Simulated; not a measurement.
# Pb2Dy2Au2, PBE: a self-consistent calculation at fixed positions

Program: an electronic-structure code (development build), plane waves with its own PAW datasets. The cell is strained, with displaced atoms. It was generated, and needn't be a real material.

## Input

Lengths are in Å, energies in eV and positions fractional. Keys for the starting density, mixing and convergence are left out.

```yaml
crystal:
  lattice:
    - [-3.509233, 6.507327, 3.261508]
    - [3.429092, -0.029242, 3.23985]
    - [3.498051, 3.297172, -0.0982]
  atoms:
    - { symbol: Pb, position: [0.986536, 0.99141, 0.890801] }
    - { symbol: Pb, position: [0.512917, 0.509944, 0.00065] }
    - { symbol: Dy, position: [0.243212, 0.752187, 0.482188] }
    - { symbol: Dy, position: [0.7526, 0.226582, 0.570842] }
    - { symbol: Au, position: [0.113728, 0.333345, 0.271621] }
    - { symbol: Au, position: [0.62277, 0.890652, 0.281942] }
kpoints:
  mp_grid: { grid: [3, 5, 5], shift: [0.0, 0.5, 0.5] }
magnetization:
  spin_polarized: false
scf:
  occupations: { method: fermi_dirac }
  lower_state_search: "off"
hamiltonian:
  pseudopotentials: { kind: paw }
  xc: pbe
basis:
  ecutwfc: 420
```

## Result

- Free energy: -71316.6055 eV per cell, -11886.1009 eV per atom (its zero depends on the PAW datasets)
- Energy extrapolated to zero smearing: -71315.8128 eV per cell
- Valence electrons: 106
- k-points at the start of the run: 38
- Spin: not polarised

Electrons near each atom are the smooth valence density's integral over a sphere (radii in Å: Pb 1.40, Dy 1.40, Au 1.40). The spheres may overlap, only waves up to 11 Å⁻¹ are summed, and the values aren't ionic charges.

| Atom | Electrons |
|---|---|
| Pb 1 | 12.35 |
| Pb 2 | 12.16 |
| Dy 3 | 17.95 |
| Dy 4 | 18.10 |
| Au 5 | 18.11 |
| Au 6 | 18.03 |

Long-wave Fourier components of the smooth valence density, as the integral over the cell of the density times exp(-iG·r), in electrons:

| h k l | d, Å | Re | Im |
|---|---|---|---|
| 1 0 0 | 7.723 | 1.74 | 2.86 |
| 0 1 1 | 4.115 | -1.29 | 2.72 |
| 1 0 1 | 4.028 | -10.7 | 7.56 |
| 0 1 0 | 3.982 | 6.37 | -2.07 |
| 0 0 1 | 3.955 | -16.1 | -17.3 |
| 2 0 0 | 3.861 | -8.60 | -28.7 |
| 1 -1 0 | 3.851 | -9.46 | 29.5 |
| 1 1 1 | 3.802 | -11.8 | 34.9 |
| 1 -1 -1 | 3.482 | 17.1 | -5.61 |
| 1 1 0 | 3.292 | 18.5 | -0.94 |
| 2 0 1 | 3.282 | 13.5 | 3.35 |
| 1 0 -1 | 3.166 | 5.13 | -2.73 |
| 2 -1 0 | 3.082 | -1.58 | -0.30 |
| 2 1 1 | 2.977 | -13.5 | 12.4 |

This state isn't known to be the ground state. Spin polarisation was switched off, and a magnetic state may lie much lower.
